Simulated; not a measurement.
# LiBr, PBE: a self-consistent calculation at fixed positions

Program: an electronic-structure code (development build), plane waves with its own PAW datasets. The cell matches entry 1011363 of the Crystallography Open Database, at 1.035 times its volume per atom.

## Input

Lengths are in Å, energies in eV and positions fractional. Keys for the starting density, mixing and convergence are left out.

```yaml
crystal:
  lattice:
    - [0.0, 2.776135, 2.776135]
    - [2.776135, 0.0, 2.776135]
    - [2.776135, 2.776135, 0.0]
  atoms:
    - { symbol: Li, position: [0.0, 0.0, 0.0] }
    - { symbol: Br, position: [0.5, 0.5, 0.5] }
kpoints:
  mp_grid: { grid: [6, 6, 6], shift: [0.0, 0.0, 0.0] }
magnetization:
  spin_polarized: false
scf:
  occupations: { method: gaussian, width: 0.0497 }
  lower_state_search: "off"
hamiltonian:
  pseudopotentials: { kind: paw }
  xc: pbe
basis:
  ecutwfc: 420
```

## Result

- Free energy: -2990.9575 eV per cell, -1495.4788 eV per atom (its zero depends on the PAW datasets)
- Energy extrapolated to zero smearing: -2990.9575 eV per cell
- Valence electrons: 10
- k-points at the start of the run: 16
- Spin: not polarised

Electrons near each atom are the smooth valence density's integral over a sphere (radii in Å: Li 1.40, Br 1.40). The spheres may overlap, only waves up to 11 Å⁻¹ are summed, and the values aren't ionic charges.

| Atom | Electrons |
|---|---|
| Li 1 | 2.49 |
| Br 2 | 6.12 |

Long-wave Fourier components of the smooth valence density, as its integral over the cell times exp(-iG·r), in electrons:

| h k l | d, Å | Re | Im |
|---|---|---|---|
| 0 0 1 | 3.206 | -1.39 | 0.00 |
| 0 1 0 | 3.206 | -1.39 | 0.00 |
| 1 0 0 | 3.206 | -1.39 | 0.00 |
| 1 1 1 | 3.206 | -1.39 | 0.00 |
| 0 1 1 | 2.776 | 4.18 | 0.00 |
| 1 0 1 | 2.776 | 4.18 | 0.00 |
| 1 1 0 | 2.776 | 4.18 | 0.00 |
| 0 1 -1 | 1.963 | 2.14 | 0.00 |
| 1 0 -1 | 1.963 | 2.14 | 0.00 |
| 1 1 2 | 1.963 | 2.14 | 0.00 |
| 1 -1 0 | 1.963 | 2.14 | 0.00 |
| 1 2 1 | 1.963 | 2.14 | 0.00 |
| 2 1 1 | 1.963 | 2.14 | 0.00 |
| 0 1 2 | 1.674 | 1.24 | 0.00 |

This state isn't known to be the ground state.
